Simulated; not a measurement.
# V4O8Li2, a composed functional: a self-consistent calculation at fixed positions

Program: an electronic-structure code (development build), plane waves with its own PAW datasets. The cell matches entry 1101077 of the Crystallography Open Database, at 0.994 times its volume per atom.

## Input

Lengths are in Å, energies in eV and positions fractional. Keys for the starting density, mixing and convergence are left out.

```yaml
crystal:
  lattice:
    - [0.0, 4.11329666, 4.11329666]
    - [4.11329666, 0.0, 4.11329666]
    - [4.11329666, 4.11329666, 0.0]
  atoms:
    - { symbol: V, position: [0.5, 0.5, 0.5] }
    - { symbol: V, position: [0.0, 0.5, 0.5] }
    - { symbol: V, position: [0.5, 0.5, 0.0] }
    - { symbol: V, position: [0.5, 0.0, 0.5] }
    - { symbol: O, position: [0.26147, 0.26147, 0.26147] }
    - { symbol: O, position: [0.28441, 0.73853, 0.73853] }
    - { symbol: O, position: [0.26147, 0.26147, 0.71559] }
    - { symbol: O, position: [0.73853, 0.28441, 0.73853] }
    - { symbol: O, position: [0.71559, 0.26147, 0.26147] }
    - { symbol: O, position: [0.73853, 0.73853, 0.73853] }
    - { symbol: O, position: [0.26147, 0.71559, 0.26147] }
    - { symbol: O, position: [0.73853, 0.73853, 0.28441] }
    - { symbol: Li, position: [0.125, 0.125, 0.125] }
    - { symbol: Li, position: [0.875, 0.875, 0.875] }
kpoints:
  mp_grid: { grid: [4, 4, 4], shift: [0.0, 0.0, 0.0] }
magnetization:
  spin_polarized: false
scf:
  occupations: { method: tetrahedron }
  lower_state_search: "off"
hamiltonian:
  pseudopotentials: { kind: paw }
  xc:
    exchange: { pbe: { weight: 1.0, kappa: 0.491, mu: 0.1315 } }
    correlation: lda
basis:
  ecutwfc: 420
```

## Result

- Free energy: -16585.6791 eV per cell, -1184.6914 eV per atom (its zero depends on the PAW datasets)
- Valence electrons: 106
- k-points at the start of the run: 8
- Spin: not polarised

Electrons near each atom are the smooth valence density's integral over a sphere (radii in Å: V 1.40, O 0.95, Li 1.40). The spheres may overlap, only waves up to 11 Å⁻¹ are summed, and the values aren't ionic charges.

| Atom | Electrons |
|---|---|
| V 1 | 13.23 |
| V 2 | 13.23 |
| V 3 | 13.23 |
| V 4 | 13.23 |
| O 5 | 5.76 |
| O 6 | 5.76 |
| O 7 | 5.76 |
| O 8 | 5.76 |
| O 9 | 5.76 |
| O 10 | 5.76 |
| O 11 | 5.76 |
| O 12 | 5.76 |
| Li 13 | 3.66 |
| Li 14 | 3.66 |

Long-wave Fourier components of the smooth valence density, as its integral over the cell times exp(-iG·r), in electrons:

| h k l | d, Å | Re | Im |
|---|---|---|---|
| 0 0 1 | 4.750 | -22.2 | 0.00 |
| 0 1 0 | 4.750 | -22.2 | 0.00 |
| 1 0 0 | 4.750 | -22.2 | 0.00 |
| 1 1 1 | 4.750 | 22.2 | 0.00 |
| 0 1 -1 | 2.909 | 4.37 | 0.00 |
| 1 0 -1 | 2.909 | 4.37 | 0.00 |
| 1 1 2 | 2.909 | -4.37 | 0.00 |
| 1 2 1 | 2.909 | -4.37 | 0.00 |
| 1 -1 0 | 2.909 | 4.37 | 0.00 |
| 2 1 1 | 2.909 | -4.37 | 0.00 |
| 0 1 2 | 2.480 | -15.5 | 0.00 |
| 0 2 1 | 2.480 | -15.5 | 0.00 |
| 1 0 2 | 2.480 | -15.5 | 0.00 |
| 1 1 -1 | 2.480 | 15.5 | 0.00 |

This state isn't known to be the ground state.
